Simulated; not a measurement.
# K2OsO2Cl4, PBEsol: a self-consistent calculation at fixed positions

Program: an electronic-structure code (development build), plane waves with its own PAW datasets. The cell matches entry 2310430 of the Crystallography Open Database, at 1.021 times its volume per atom.

## Input

Lengths are in Å, energies in eV and positions fractional. Keys for the starting density, mixing and convergence are left out.

```yaml
crystal:
  lattice:
    - [-3.519929, 3.519929, 4.406582]
    - [3.519929, -3.519929, 4.406582]
    - [3.519929, 3.519929, -4.406582]
  atoms:
    - { symbol: K, position: [0.75, 0.25, 0.5] }
    - { symbol: K, position: [0.25, 0.75, 0.5] }
    - { symbol: Os, position: [0.0, 0.0, 0.0] }
    - { symbol: O, position: [0.1999, 0.1999, 0.0] }
    - { symbol: O, position: [0.8001, 0.8001, 0.0] }
    - { symbol: Cl, position: [0.2406, 0.2406, 0.4812] }
    - { symbol: Cl, position: [0.2406, 0.7594, 0.0] }
    - { symbol: Cl, position: [0.7594, 0.7594, 0.5188] }
    - { symbol: Cl, position: [0.7594, 0.2406, 0.0] }
kpoints:
  mp_grid: { grid: [3, 3, 4], shift: [0.5, 0.5, 0.0] }
magnetization:
  spin_polarized: false
scf:
  occupations: { method: fermi_dirac }
  lower_state_search: "off"
hamiltonian:
  pseudopotentials: { kind: paw }
  xc: pbesol
basis:
  ecutwfc: 420
```

## Result

- Free energy: -19654.5250 eV per cell, -2183.8361 eV per atom (its zero depends on the PAW datasets)
- Energy extrapolated to zero smearing: -19654.5246 eV per cell
- Valence electrons: 74
- k-points at the start of the run: 14
- Spin: not polarised

Electrons near each atom are the smooth valence density's integral over a sphere (radii in Å: K 1.40, Os 1.40, O 0.95, Cl 1.28). The spheres may overlap, only waves up to 11 Å⁻¹ are summed, and the values aren't ionic charges.

| Atom | Electrons |
|---|---|
| K 1 | 7.79 |
| K 2 | 7.79 |
| Os 3 | 15.74 |
| O 4 | 5.62 |
| O 5 | 5.62 |
| Cl 6 | 6.23 |
| Cl 7 | 6.23 |
| Cl 8 | 6.23 |
| Cl 9 | 6.23 |

Long-wave Fourier components of the smooth valence density, as its integral over the cell times exp(-iG·r), in electrons:

| h k l | d, Å | Re | Im |
|---|---|---|---|
| 0 1 -1 | 5.500 | 17.8 | 0.00 |
| 1 0 0 | 5.500 | 17.8 | 0.00 |
| 1 0 -1 | 5.500 | 17.8 | 0.00 |
| 0 1 0 | 5.500 | 17.8 | 0.00 |
| 1 -1 0 | 4.978 | 9.54 | 0.00 |
| 0 0 1 | 4.978 | 9.54 | 0.00 |
| 1 1 -1 | 4.407 | 10.7 | 0.00 |
| 1 -1 1 | 3.520 | 14.3 | 0.00 |
| 1 -1 -1 | 3.520 | 14.3 | 0.00 |
| 2 0 -1 | 3.300 | 13.0 | 0.00 |
| 0 2 -1 | 3.300 | 13.0 | 0.00 |
| 1 1 0 | 3.300 | 13.0 | 0.00 |
| 1 1 -2 | 3.300 | 13.0 | 0.00 |
| 0 1 -2 | 2.965 | 10.6 | 0.00 |

This state isn't known to be the ground state.
